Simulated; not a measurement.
# B6Cr2Th, PBE: a self-consistent calculation at fixed positions

Program: an electronic-structure code (development build), plane waves with its own PAW datasets. The cell is strained, with displaced atoms. It was generated, and needn't be a real material.

## Input

Lengths are in Å, energies in eV and positions fractional. Keys for the starting density, mixing and convergence are left out.

```yaml
crystal:
  lattice:
    - [-1.568842, 3.399203, 4.202939]
    - [3.19594, -0.001311, 0.023029]
    - [1.566105, 3.353549, -4.167996]
  atoms:
    - { symbol: B, position: [0.551635, 0.28237, 0.954217] }
    - { symbol: B, position: [0.069274, 0.291565, 0.453925] }
    - { symbol: B, position: [0.449637, 0.737945, 0.071175] }
    - { symbol: B, position: [0.917253, 0.706186, 0.539543] }
    - { symbol: Cr, position: [0.352309, 0.829917, 0.646634] }
    - { symbol: Cr, position: [0.66804, 0.164386, 0.353669] }
    - { symbol: Th, position: [0.023169, 0.95392, 0.017259] }
    - { symbol: B, position: [0.633361, 0.499458, 0.62598] }
    - { symbol: B, position: [0.361147, 0.544513, 0.350437] }
kpoints:
  mp_grid: { grid: [4, 6, 4], shift: [0.0, 0.5, 0.5] }
magnetization:
  spin_polarized: false
scf:
  occupations: { method: fermi_dirac }
  lower_state_search: "off"
hamiltonian:
  pseudopotentials: { kind: paw }
  xc: pbe
basis:
  ecutwfc: 420
```

## Result

- Free energy: -20928.8105 eV per cell, -2325.4234 eV per atom (its zero depends on the PAW datasets)
- Energy extrapolated to zero smearing: -20928.7426 eV per cell
- Valence electrons: 58
- k-points at the start of the run: 48
- Spin: not polarised

Electrons near each atom are the smooth valence density's integral over a sphere (radii in Å: B 1.15, Cr 1.40, Th 1.40). The spheres may overlap, only waves up to 11 Å⁻¹ are summed, and the values aren't ionic charges.

| Atom | Electrons |
|---|---|
| B 1 | 3.15 |
| B 2 | 3.17 |
| B 3 | 3.35 |
| B 4 | 3.23 |
| Cr 5 | 13.99 |
| Cr 6 | 14.24 |
| Th 7 | 8.73 |
| B 8 | 3.32 |
| B 9 | 3.43 |

Long-wave Fourier components of the smooth valence density, as the integral over the cell of the density times exp(-iG·r), in electrons:

| h k l | d, Å | Re | Im |
|---|---|---|---|
| 1 0 0 | 5.288 | -8.58 | -0.20 |
| 0 0 1 | 5.234 | -9.81 | -1.55 |
| 1 0 -1 | 4.197 | -3.04 | -0.33 |
| 1 0 1 | 3.376 | 17.8 | -2.55 |
| 0 1 0 | 3.001 | 9.08 | 1.73 |
| 1 -1 -1 | 2.972 | 10.1 | -2.68 |
| 1 -1 0 | 2.890 | -13.7 | 0.26 |
| 0 1 1 | 2.888 | -12.2 | 0.12 |
| 2 0 0 | 2.644 | -1.40 | 0.17 |
| 0 0 2 | 2.617 | 1.30 | -0.88 |
| 2 0 -1 | 2.594 | 17.8 | -2.47 |
| 1 0 -2 | 2.575 | 17.1 | -0.79 |
| 1 1 0 | 2.398 | 10.3 | -0.34 |
| 0 1 -1 | 2.390 | 9.09 | 0.68 |

This state isn't known to be the ground state. Spin polarisation was switched off, and a magnetic state may lie much lower.
